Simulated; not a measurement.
# Be4W2Au2, r2SCAN: a self-consistent calculation at fixed positions

Program: an electronic-structure code (development build), plane waves with its own PAW datasets. The cell is a known structure type with other elements put in, at an estimated volume. It was generated, and needn't be a real material.

## Input

Lengths are in Å, energies in eV and positions fractional. Keys for the starting density, mixing and convergence are left out.

```yaml
crystal:
  lattice:
    - [3.523782, 0.0, 0.0]
    - [0.0, 3.523782, 0.0]
    - [0.0, 0.0, 7.521305]
  atoms:
    - { symbol: Be, position: [0.25, 0.25, 0.81824] }
    - { symbol: Be, position: [0.75, 0.75, 0.18176] }
    - { symbol: W, position: [0.75, 0.75, 0.7625] }
    - { symbol: W, position: [0.25, 0.25, 0.2375] }
    - { symbol: Be, position: [0.75, 0.25, 0.5] }
    - { symbol: Be, position: [0.25, 0.75, 0.5] }
    - { symbol: Au, position: [0.75, 0.25, 0.0] }
    - { symbol: Au, position: [0.25, 0.75, 0.0] }
kpoints:
  mp_grid: { grid: [5, 5, 3], shift: [0.0, 0.0, 0.5] }
magnetization:
  spin_polarized: false
scf:
  occupations: { method: gaussian, width: 0.1522 }
  lower_state_search: "off"
hamiltonian:
  pseudopotentials: { kind: paw }
  xc: r2scan
basis:
  ecutwfc: 500
```

## Result

- Free energy: -47483.8715 eV per cell, -5935.4839 eV per atom (its zero depends on the PAW datasets)
- Energy extrapolated to zero smearing: -47483.8477 eV per cell
- Valence electrons: 74
- k-points at the start of the run: 12
- Spin: not polarised

Electrons near each atom are the smooth valence density's integral over a sphere (radii in Å: Be 1.31, W 1.40, Au 1.40). The spheres may overlap, only waves up to 11 Å⁻¹ are summed, and the values aren't ionic charges.

| Atom | Electrons |
|---|---|
| Be 1 | 3.03 |
| Be 2 | 3.03 |
| W 3 | 12.85 |
| W 4 | 12.85 |
| Be 5 | 1.80 |
| Be 6 | 1.80 |
| Au 7 | 19.29 |
| Au 8 | 19.29 |

Long-wave Fourier components of the smooth valence density, as its integral over the cell times exp(-iG·r), in electrons:

| h k l | d, Å | Re | Im |
|---|---|---|---|
| 0 0 1 | 7.521 | 34.8 | 0.00 |
| 0 0 2 | 3.761 | 9.92 | 0.00 |
| 0 1 1 | 3.191 | -14.4 | 0.00 |
| 0 1 -1 | 3.191 | 14.4 | 0.00 |
| 1 0 1 | 3.191 | -14.4 | 0.00 |
| 1 0 -1 | 3.191 | 14.4 | 0.00 |
| 0 1 2 | 2.571 | -1.32 | 0.00 |
| 0 1 -2 | 2.571 | 1.32 | 0.00 |
| 1 0 2 | 2.571 | -1.32 | 0.00 |
| 1 0 -2 | 2.571 | 1.32 | 0.00 |
| 0 0 3 | 2.507 | 15.3 | 0.00 |
| 1 1 0 | 2.492 | 7.68 | 0.00 |
| 1 -1 0 | 2.492 | -7.68 | 0.00 |
| 1 1 1 | 2.365 | 16.7 | 0.00 |

This state isn't known to be the ground state.
